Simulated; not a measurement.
# Ge2Tb2Tm2, r2SCAN: a self-consistent calculation at fixed positions

Program: an electronic-structure code (development build), plane waves with its own PAW datasets. The cell is a known structure type with other elements put in, then strained and with its atoms displaced. It was generated, and needn't be a real material.

## Input

Lengths are in Å, energies in eV and positions fractional. Keys for the starting density, mixing and convergence are left out.

```yaml
crystal:
  lattice:
    - [4.295478, -0.000539, -0.003838]
    - [-0.000539, 4.298445, 0.002563]
    - [-0.007255, 0.004845, 8.11231]
  atoms:
    - { symbol: Ge, position: [0.250391, 0.25948, 0.246627] }
    - { symbol: Ge, position: [0.755235, 0.759741, 0.757053] }
    - { symbol: Tb, position: [0.219247, 0.25603, 0.654708] }
    - { symbol: Tb, position: [0.766061, 0.761143, 0.353376] }
    - { symbol: Tm, position: [0.742488, 0.242764, 0.999202] }
    - { symbol: Tm, position: [0.263476, 0.766053, 0.015225] }
kpoints:
  mp_grid: { grid: [4, 4, 3], shift: [0.0, 0.5, 0.5] }
magnetization:
  spin_polarized: false
scf:
  occupations: { method: fermi_dirac, width: 0.0526 }
  lower_state_search: standard
hamiltonian:
  pseudopotentials: { kind: paw }
  xc: r2scan
basis:
  ecutwfc: 500
```

## Result

- Free energy: -54355.8767 eV per cell, -9059.3128 eV per atom (its zero depends on the PAW datasets)
- Energy extrapolated to zero smearing: -54355.7433 eV per cell
- Valence electrons: 112
- k-points at the start of the run: 24
- Spin: not polarised

Electrons near each atom are the smooth valence density's integral over a sphere (radii in Å: Ge 1.40, Tb 1.40, Tm 1.40). The spheres may overlap, only waves up to 11 Å⁻¹ are summed, and the values aren't ionic charges.

| Atom | Electrons |
|---|---|
| Ge 1 | 13.14 |
| Ge 2 | 13.11 |
| Tb 3 | 16.75 |
| Tb 4 | 16.76 |
| Tm 5 | 21.08 |
| Tm 6 | 21.08 |

Long-wave Fourier components of the smooth valence density, as its integral over the cell times exp(-iG·r), in electrons:

| h k l | d, Å | Re | Im |
|---|---|---|---|
| 0 0 1 | 8.112 | 23.6 | -1.44 |
| 0 1 0 | 4.298 | 3.22 | -0.09 |
| 1 0 0 | 4.295 | 2.14 | 0.24 |
| 0 0 2 | 4.056 | 4.49 | -2.33 |
| 0 1 1 | 3.800 | 4.03 | -0.46 |
| 1 0 -1 | 3.799 | -2.47 | -1.88 |
| 0 1 -1 | 3.796 | 0.66 | -0.44 |
| 1 0 1 | 3.793 | -6.79 | 1.32 |
| 1 -1 0 | 3.039 | 10.9 | 2.87 |
| 1 1 0 | 3.038 | -11.2 | 0.26 |
| 0 1 2 | 2.952 | -17.6 | 1.76 |
| 1 0 -2 | 2.952 | 22.3 | 2.06 |
| 0 1 -2 | 2.948 | 21.9 | -0.17 |
| 1 0 2 | 2.946 | -29.2 | 0.73 |

This state isn't known to be the ground state.
